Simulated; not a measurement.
# C4N8Hg4, a composed functional: a self-consistent calculation at fixed positions

Program: an electronic-structure code (development build), plane waves with its own PAW datasets. The cell matches entry 4344236 of the Crystallography Open Database, at 0.988 times its volume per atom.

## Input

Lengths are in Å, energies in eV and positions fractional. Keys for the starting density, mixing and convergence are left out.

```yaml
crystal:
  lattice:
    - [6.824639, 0.0, 0.0]
    - [0.0, 6.951727, 0.0]
    - [-2.179311, 0.0, 5.081762]
  atoms:
    - { symbol: C, position: [0.2313, 0.1197, 0.4342] }
    - { symbol: C, position: [0.2687, 0.6197, 0.5658] }
    - { symbol: C, position: [0.7687, 0.8803, 0.5658] }
    - { symbol: C, position: [0.7313, 0.3803, 0.4342] }
    - { symbol: "N", position: [0.218, 0.1267, 0.1846] }
    - { symbol: "N", position: [0.282, 0.6267, 0.8154] }
    - { symbol: "N", position: [0.782, 0.8733, 0.8154] }
    - { symbol: "N", position: [0.718, 0.3733, 0.1846] }
    - { symbol: "N", position: [0.2996, 0.122, 0.6536] }
    - { symbol: "N", position: [0.2004, 0.622, 0.3464] }
    - { symbol: "N", position: [0.7004, 0.878, 0.3464] }
    - { symbol: "N", position: [0.7996, 0.378, 0.6536] }
    - { symbol: Hg, position: [0.7578, 0.1338, 0.9949] }
    - { symbol: Hg, position: [0.7422, 0.6338, 0.0051] }
    - { symbol: Hg, position: [0.2422, 0.8662, 0.0051] }
    - { symbol: Hg, position: [0.2578, 0.3662, 0.9949] }
kpoints:
  mp_grid: { grid: [3, 3, 4], shift: [0.0, 0.5, 0.0] }
magnetization:
  spin_polarized: false
scf:
  occupations: { method: fermi_dirac }
  lower_state_search: "off"
hamiltonian:
  pseudopotentials: { kind: paw }
  xc: { exchange: b88, correlation: vwn5 }
basis:
  ecutwfc: 420
```

## Result

- Free energy: -59953.2087 eV per cell, -3747.0755 eV per atom (its zero depends on the PAW datasets)
- Energy extrapolated to zero smearing: -59953.2086 eV per cell
- Valence electrons: 136
- k-points at the start of the run: 14
- Spin: not polarised

Electrons near each atom are the smooth valence density's integral over a sphere (radii in Å: C 1.06, N 1.02, Hg 1.40). The spheres may overlap, only waves up to 11 Å⁻¹ are summed, and the values aren't ionic charges.

| Atom | Electrons |
|---|---|
| C 1 | 5.32 |
| C 2 | 5.32 |
| C 3 | 5.32 |
| C 4 | 5.32 |
| N 5 | 5.24 |
| N 6 | 5.24 |
| N 7 | 5.24 |
| N 8 | 5.24 |
| N 9 | 5.50 |
| N 10 | 5.50 |
| N 11 | 5.50 |
| N 12 | 5.50 |
| Hg 13 | 18.67 |
| Hg 14 | 18.67 |
| Hg 15 | 18.67 |
| Hg 16 | 18.67 |

Long-wave Fourier components of the smooth valence density, as its integral over the cell times exp(-iG·r), in electrons:

| h k l | d, Å | Re | Im |
|---|---|---|---|
| 0 0 1 | 5.082 | 52.0 | 0.00 |
| 1 1 0 | 4.657 | 1.66 | 0.00 |
| 1 -1 0 | 4.657 | 1.66 | 0.00 |
| 0 1 1 | 4.103 | -2.90 | 0.00 |
| 0 1 -1 | 4.103 | 2.90 | 0.00 |
| 1 1 -1 | 4.079 | 9.62 | 0.00 |
| 1 -1 -1 | 4.079 | 9.62 | 0.00 |
| 0 2 0 | 3.476 | -5.17 | 0.00 |
| 2 0 -1 | 3.316 | -30.1 | 0.00 |
| 2 0 0 | 3.136 | -84.7 | 0.00 |
| 1 2 0 | 3.040 | 14.4 | 0.00 |
| 1 -2 0 | 3.040 | -14.4 | 0.00 |
| 1 1 1 | 3.021 | -0.69 | 0.00 |
| 1 -1 1 | 3.021 | -0.69 | 0.00 |

This state isn't known to be the ground state.
